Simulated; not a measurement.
# O8Bi4IErBrY, a composed functional: a self-consistent calculation at fixed positions

Program: an electronic-structure code (development build), plane waves with its own PAW datasets. The cell is a stack of two films. It was generated, and needn't be a real material.

## Input

Lengths are in Å, energies in eV and positions fractional. Keys for the starting density, mixing and convergence are left out.

```yaml
crystal:
  lattice:
    - [3.757659, -0.014878, 0.046547]
    - [0.035861, -9.605315, 0.16784]
    - [0.102584, -0.153467, 8.326628]
  atoms:
    - { symbol: O, position: [0.737938, 0.235472, 0.08793] }
    - { symbol: O, position: [0.270901, 0.252727, 0.316416] }
    - { symbol: O, position: [0.723412, 0.933381, 0.12702] }
    - { symbol: O, position: [0.303369, 0.979222, 0.340612] }
    - { symbol: Bi, position: [0.193589, 0.344224, 0.145258] }
    - { symbol: Bi, position: [0.289769, 0.869747, 0.108137] }
    - { symbol: I, position: [0.778573, 0.600804, 0.368633] }
    - { symbol: Er, position: [0.765164, 0.077936, 0.355435], spin: 3.0 }
    - { symbol: Br, position: [0.647348, 0.461437, 0.829183] }
    - { symbol: "Y", position: [0.697526, 0.966859, 0.81537] }
    - { symbol: O, position: [0.129725, 0.805589, 0.8241] }
    - { symbol: O, position: [0.558195, 0.805081, 0.614124] }
    - { symbol: O, position: [0.136335, 0.117456, 0.807952] }
    - { symbol: O, position: [0.658366, 0.1272, 0.626177] }
    - { symbol: Bi, position: [0.088949, 0.713372, 0.615271] }
    - { symbol: Bi, position: [0.109811, 0.281377, 0.590788] }
kpoints:
  mp_grid: { grid: [5, 2, 2], shift: [0.0, 0.5, 0.5] }
magnetization:
  spin_polarized: true
scf:
  occupations: { method: fermi_dirac, width: 0.0174 }
hamiltonian:
  pseudopotentials: { kind: paw }
  xc:
    exchange: { pbe: { weight: 1.0, kappa: 1.254, mu: 0.1091 } }
    correlation: lyp
basis:
  ecutwfc: 420
```

## Result

- Free energy: -79054.6419 eV per cell, -4940.9151 eV per atom (its zero depends on the PAW datasets)
- Energy extrapolated to zero smearing: -79054.6413 eV per cell
- Valence electrons: 165
- k-points at the start of the run: 10
- Spin: collinear
- Total spin moment of the cell: about 3.0 μB

Electrons near each atom are the smooth valence density's integral over a sphere (radii in Å: O 0.95, Bi 1.40, I 1.40, Er 1.40, Br 1.40, Y 1.40). The spheres may overlap, only waves up to 11 Å⁻¹ are summed, and the values aren't ionic charges. The spin moments are the program's own, from other spheres that don't overlap.

| Atom | Electrons | Spin moment, μB |
|---|---|---|
| O 1 | 5.60 | 0.03 |
| O 2 | 6.01 | 0.01 |
| O 3 | 5.94 | 0.01 |
| O 4 | 5.74 | 0.05 |
| Bi 5 | 13.70 | 0.00 |
| Bi 6 | 13.41 | 0.00 |
| I 7 | 15.23 | 0.01 |
| Er 8 | 20.17 | 2.75 |
| Br 9 | 6.02 | 0.01 |
| Y 10 | 9.06 | 0.00 |
| O 11 | 5.72 | 0.01 |
| O 12 | 5.75 | 0.01 |
| O 13 | 5.56 | 0.01 |
| O 14 | 5.62 | 0.01 |
| Bi 15 | 13.21 | 0.00 |
| Bi 16 | 12.62 | 0.00 |

Long-wave Fourier components of the smooth valence density, as its integral over the cell times exp(-iG·r), in electrons:

| h k l | d, Å | Re | Im |
|---|---|---|---|
| 0 1 0 | 9.600 | 28.8 | -6.97 |
| 0 0 1 | 8.321 | -19.2 | -14.9 |
| 0 1 1 | 6.402 | -8.78 | -3.53 |
| 0 1 -1 | 6.179 | 16.8 | 3.63 |
| 0 2 0 | 4.800 | -9.36 | -1.15 |
| 0 2 1 | 4.224 | 4.17 | 21.3 |
| 0 0 2 | 4.160 | -17.3 | -5.09 |
| 0 2 -1 | 4.095 | 9.35 | 48.4 |
| 0 1 2 | 3.868 | -8.75 | 9.70 |
| 0 1 -2 | 3.768 | -9.40 | -4.01 |
| 1 0 0 | 3.757 | 11.4 | 6.80 |
| 1 1 0 | 3.507 | -9.35 | 4.65 |
| 1 -1 0 | 3.490 | -8.35 | 12.4 |
| 1 0 1 | 3.456 | 0.04 | -7.07 |

This state isn't known to be the ground state. An open f shell has many self-consistent states, and a run often ends in a higher one.
